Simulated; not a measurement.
# Ba2Ti2O6, PBE +U: a self-consistent calculation at fixed positions

Program: an electronic-structure code (development build), plane waves with its own PAW datasets. The cell matches entry 9014273 of the Crystallography Open Database, at 0.973 times its volume per atom.

## Input

Lengths are in Å, energies in eV and positions fractional. Keys for the starting density, mixing and convergence are left out.

```yaml
crystal:
  lattice:
    - [3.95017149, 0.0, 0.0]
    - [0.0, 7.90034297, 0.0]
    - [0.0, 0.0, 3.98981194]
  atoms:
    - { symbol: Ba, position: [0.0, 0.0, 0.0] }
    - { symbol: Ba, position: [0.0, 0.5, 0.0] }
    - { symbol: Ti, position: [0.5, 0.25, 0.265] }
    - { symbol: Ti, position: [0.5, 0.75, 0.265] }
    - { symbol: O, position: [0.5, 0.25, 0.977] }
    - { symbol: O, position: [0.5, 0.75, 0.977] }
    - { symbol: O, position: [0.5, 0.0, 0.236] }
    - { symbol: O, position: [0.5, 0.5, 0.236] }
    - { symbol: O, position: [0.0, 0.25, 0.236] }
    - { symbol: O, position: [0.0, 0.75, 0.236] }
kpoints:
  mp_grid: { grid: [5, 3, 5], shift: [0.5, 0.0, 0.0] }
magnetization:
  spin_polarized: true
scf:
  occupations: { method: fermi_dirac }
hamiltonian:
  pseudopotentials: { kind: paw }
  xc: pbe
  hubbard:
    projectors: all-electron-ortho-atomic
    sites: [{ species: Ti, l: d, u_eff: 2.85 }]
basis:
  ecutwfc: 420
```

## Result

- Free energy: -20275.5422 eV per cell, -2027.5542 eV per atom (its zero depends on the PAW datasets)
- Energy extrapolated to zero smearing: -20275.5422 eV per cell
- Valence electrons: 80
- k-points at the start of the run: 18
- Spin: collinear, with every site's spin moment under 0.01 μB

Electrons near each atom are the smooth valence density's integral over a sphere (radii in Å: Ba 1.40, Ti 1.40, O 0.95). The spheres may overlap, only waves up to 11 Å⁻¹ are summed, and the values aren't ionic charges.

| Atom | Electrons |
|---|---|
| Ba 1 | 8.05 |
| Ba 2 | 8.05 |
| Ti 3 | 15.62 |
| Ti 4 | 15.62 |
| O 5 | 7.43 |
| O 6 | 7.43 |
| O 7 | 5.93 |
| O 8 | 5.93 |
| O 9 | 5.93 |
| O 10 | 5.93 |

Long-wave Fourier components of the smooth valence density, as its integral over the cell times exp(-iG·r), in electrons:

| h k l | d, Å | Re | Im |
|---|---|---|---|
| 0 0 1 | 3.990 | 20.9 | -36.9 |
| 1 0 0 | 3.950 | -16.9 | 0.00 |
| 0 2 0 | 3.950 | -16.9 | 0.00 |
| 1 0 1 | 2.807 | -0.81 | 12.9 |
| 1 0 -1 | 2.807 | -0.81 | -12.9 |
| 0 2 1 | 2.807 | -0.81 | 12.9 |
| 0 2 -1 | 2.807 | -0.81 | -12.9 |
| 1 2 0 | 2.793 | 11.2 | 0.00 |
| 1 -2 0 | 2.793 | 11.2 | 0.00 |
| 1 2 1 | 2.288 | 8.19 | 4.04 |
| 1 2 -1 | 2.288 | 8.19 | -4.04 |
| 1 -2 1 | 2.288 | 8.19 | 4.04 |
| 1 -2 -1 | 2.288 | 8.19 | -4.04 |
| 0 0 2 | 1.995 | -13.7 | 1.84 |

This state isn't known to be the ground state.
